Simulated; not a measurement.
# Ba4CdZnSb4, PBE: a self-consistent calculation at fixed positions

Program: an electronic-structure code (development build), plane waves with its own PAW datasets. The cell is a crystal's, with a point defect. It was generated, and needn't be a real material.

## Input

Lengths are in Å, energies in eV and positions fractional. Keys for the starting density, mixing and convergence are left out.

```yaml
crystal:
  lattice:
    - [0.052023, -0.06785, 6.838327]
    - [7.016547, -0.018775, 0.055046]
    - [3.464049, 7.05661, -3.461286]
  atoms:
    - { symbol: Ba, position: [0.361008, 0.842825, 0.707862] }
    - { symbol: Ba, position: [0.678231, 0.190147, 0.282353] }
    - { symbol: Ba, position: [0.147925, 0.518282, 0.305472] }
    - { symbol: Ba, position: [0.870035, 0.438426, 0.743956] }
    - { symbol: Cd, position: [0.234137, 0.025884, 0.967118] }
    - { symbol: Zn, position: [0.756242, 0.006622, 0.985146] }
    - { symbol: Sb, position: [0.105426, 0.097249, 0.233343] }
    - { symbol: Sb, position: [0.872692, 0.886137, 0.812186] }
    - { symbol: Sb, position: [0.412289, 0.2919, 0.806926] }
    - { symbol: Sb, position: [0.626118, 0.696097, 0.219812] }
kpoints:
  mp_grid: { grid: [3, 3, 3], shift: [0.5, 0.5, 0.0] }
magnetization:
  spin_polarized: false
scf:
  occupations: { method: fermi_dirac }
  lower_state_search: "off"
hamiltonian:
  pseudopotentials: { kind: paw }
  xc: pbe
basis:
  ecutwfc: 420
```

## Result

- Free energy: -61316.1901 eV per cell, -6131.6190 eV per atom (its zero depends on the PAW datasets)
- Energy extrapolated to zero smearing: -61316.1837 eV per cell
- Valence electrons: 132
- k-points at the start of the run: 14
- Spin: not polarised

Electrons near each atom are the smooth valence density's integral over a sphere (radii in Å: Ba 1.40, Cd 1.40, Zn 1.40, Sb 1.40). The spheres may overlap, only waves up to 11 Å⁻¹ are summed, and the values aren't ionic charges.

| Atom | Electrons |
|---|---|
| Ba 1 | 7.40 |
| Ba 2 | 7.40 |
| Ba 3 | 7.38 |
| Ba 4 | 7.40 |
| Cd 5 | 18.99 |
| Zn 6 | 11.58 |
| Sb 7 | 13.27 |
| Sb 8 | 13.37 |
| Sb 9 | 13.38 |
| Sb 10 | 13.21 |

Long-wave Fourier components of the smooth valence density, as its integral over the cell times exp(-iG·r), in electrons:

| h k l | d, Å | Re | Im |
|---|---|---|---|
| 0 0 1 | 7.031 | 36.3 | 3.48 |
| 0 1 0 | 6.290 | 34.1 | -5.25 |
| 0 1 1 | 6.265 | 32.3 | 2.22 |
| 1 0 -1 | 6.197 | -1.30 | 0.76 |
| 1 0 0 | 6.101 | 2.81 | -2.72 |
| 1 1 0 | 4.934 | -4.16 | -7.33 |
| 1 -1 -1 | 4.859 | 0.44 | -4.87 |
| 1 1 -1 | 4.073 | 18.6 | 0.66 |
| 1 -1 -2 | 4.017 | -21.6 | -11.4 |
| 1 1 1 | 4.006 | -22.0 | -4.15 |
| 1 -1 0 | 3.978 | 25.3 | -6.18 |
| 0 1 -1 | 3.907 | 26.0 | -7.49 |
| 1 0 -2 | 3.902 | -2.16 | -11.6 |
| 0 1 2 | 3.889 | 27.4 | 6.77 |

This state isn't known to be the ground state.
